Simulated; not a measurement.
# Bi, r2SCAN: a self-consistent calculation at fixed positions

Program: an electronic-structure code (development build), plane waves with its own PAW datasets. The system is an isolated atom, molecule or cluster in a periodic box.

## Input

Lengths are in Å, energies in eV and positions fractional. Keys for the starting density, mixing and convergence are left out.

```yaml
crystal:
  lattice:
    - [9.796798, 0.0, 0.0]
    - [0.0, 11.444692, 0.0]
    - [0.0, 0.0, 9.763468]
  atoms:
    - { symbol: Bi, position: [0.844212, 0.973125, 0.349423] }
kpoints:
  mp_grid: { grid: [1, 1, 1], shift: [0.0, 0.0, 0.0] }
magnetization:
  spin_polarized: false
scf:
  occupations: { method: methfessel_paxton, width: 0.0246 }
  lower_state_search: "off"
hamiltonian:
  pseudopotentials: { kind: paw }
  xc: r2scan
basis:
  ecutwfc: 500
```

## Result

- Free energy: -12406.7941 eV per cell, -12406.7941 eV per atom (its zero depends on the PAW datasets)
- Energy extrapolated to zero smearing: -12406.7889 eV per cell
- Valence electrons: 15
- k-points at the start of the run: 1
- Spin: not polarised

Electrons near each atom are the smooth valence density's integral over a sphere (radii in Å: Bi 1.40). The spheres may overlap, only waves up to 11 Å⁻¹ are summed, and the values aren't ionic charges.

| Atom | Electrons |
|---|---|
| Bi 1 | 12.64 |

Long-wave Fourier components of the smooth valence density, as its integral over the cell times exp(-iG·r), in electrons:

| h k l | d, Å | Re | Im |
|---|---|---|---|
| 0 1 0 | 11.445 | 14.0 | 2.39 |
| 1 0 0 | 9.797 | 7.77 | 11.6 |
| 0 0 1 | 9.764 | -8.14 | -11.3 |
| 1 1 0 | 7.442 | 5.43 | 12.0 |
| 1 -1 0 | 7.442 | 9.11 | 9.57 |
| 0 1 1 | 7.428 | -5.82 | -11.9 |
| 0 1 -1 | 7.428 | -9.41 | 9.26 |
| 1 0 1 | 6.916 | 4.50 | -12.2 |
| 1 0 -1 | 6.916 | -13.0 | -0.42 |
| 1 1 1 | 5.919 | 6.16 | -10.7 |
| 1 1 -1 | 5.919 | -12.1 | -2.47 |
| 1 -1 1 | 5.919 | 2.27 | -12.1 |
| 1 -1 -1 | 5.919 | -12.2 | 1.67 |
| 0 2 0 | 5.722 | 11.5 | 4.04 |

This state isn't known to be the ground state.
